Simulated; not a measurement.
# O6Sr4Cu2, r2SCAN: a self-consistent calculation at fixed positions

Program: an electronic-structure code (development build), plane waves with its own PAW datasets. The cell matches entry 1530992 of the Crystallography Open Database, at 1.036 times its volume per atom.

## Input

Lengths are in Å, energies in eV and positions fractional. Keys for the starting density, mixing and convergence are left out.

```yaml
crystal:
  lattice:
    - [-6.43284321, 1.98095128, 1.77217715]
    - [6.43284321, -1.98095128, 1.77217715]
    - [12.86568643, 3.96190256, -3.54435431]
  atoms:
    - { symbol: O, position: [0.0, 0.0, 0.0], spin: 0.0 }
    - { symbol: O, position: [0.0, 0.0, 0.5], spin: 0.0 }
    - { symbol: Sr, position: [0.5, 0.3521, 0.42605], spin: 0.0 }
    - { symbol: Sr, position: [0.5, 0.3521, 0.92605], spin: 0.0 }
    - { symbol: Sr, position: [0.5, 0.6479, 0.07395], spin: 0.0 }
    - { symbol: Sr, position: [0.5, 0.6479, 0.57395], spin: 0.0 }
    - { symbol: Cu, position: [0.5, 0.0, 0.25], spin: 1.0 }
    - { symbol: Cu, position: [0.5, 0.0, 0.75], spin: -1.0 }
    - { symbol: O, position: [0.5, 0.1547, 0.32735], spin: 0.0 }
    - { symbol: O, position: [0.5, 0.1547, 0.82735], spin: 0.0 }
    - { symbol: O, position: [0.5, 0.8453, 0.17265], spin: 0.0 }
    - { symbol: O, position: [0.5, 0.8453, 0.67265], spin: 0.0 }
kpoints:
  mp_grid: { grid: [7, 5, 3], shift: [0.5, 0.0, 0.5] }
magnetization:
  spin_polarized: true
scf:
  occupations: { method: fermi_dirac }
hamiltonian:
  pseudopotentials: { kind: paw }
  xc: r2scan
basis:
  ecutwfc: 500
```

## Result

- Free energy: -30906.5568 eV per cell, -2575.5464 eV per atom (its zero depends on the PAW datasets)
- Energy extrapolated to zero smearing: -30906.5558 eV per cell
- Valence electrons: 114
- k-points at the start of the run: 53
- Spin: collinear
- Total spin moment of the cell: about 0.0 μB

Electrons near each atom are the smooth valence density's integral over a sphere (radii in Å: O 0.95, Sr 1.40, Cu 1.40). The spheres may overlap, only waves up to 11 Å⁻¹ are summed, and the values aren't ionic charges. The spin moments are the program's own, from other spheres that don't overlap.

| Atom | Electrons | Spin moment, μB |
|---|---|---|
| O 1 | 5.70 | 0.00 |
| O 2 | 5.70 | 0.00 |
| Sr 3 | 8.10 | 0.00 |
| Sr 4 | 8.10 | 0.00 |
| Sr 5 | 8.10 | 0.00 |
| Sr 6 | 8.10 | 0.00 |
| Cu 7 | 18.90 | -0.46 |
| Cu 8 | 18.90 | 0.46 |
| O 9 | 5.65 | -0.07 |
| O 10 | 5.65 | 0.07 |
| O 11 | 5.65 | -0.07 |
| O 12 | 5.65 | 0.07 |

Long-wave Fourier components of the smooth valence density, as its integral over the cell times exp(-iG·r), in electrons:

| h k l | d, Å | Re | Im |
|---|---|---|---|
| 1 -1 -2 | 6.433 | 29.2 | 0.00 |
| 0 0 2 | 3.786 | -18.7 | 0.00 |
| 1 -1 0 | 3.786 | -18.7 | 0.00 |
| 1 0 -2 | 3.417 | 38.6 | 0.00 |
| 0 1 0 | 3.417 | 38.6 | 0.00 |
| 2 -2 -4 | 3.216 | 8.05 | 0.00 |
| 1 -1 -4 | 2.910 | -18.9 | 0.00 |
| 2 -2 -2 | 2.910 | -18.9 | 0.00 |
| 2 -1 -4 | 2.732 | 35.1 | 0.00 |
| 1 -2 -2 | 2.732 | 35.1 | 0.00 |
| 0 1 -2 | 2.642 | -51.3 | 0.00 |
| 1 0 0 | 2.642 | -51.3 | 0.00 |
| 1 0 -4 | 2.444 | -8.65 | 0.00 |
| 0 1 2 | 2.444 | -8.65 | 0.00 |

This state isn't known to be the ground state.
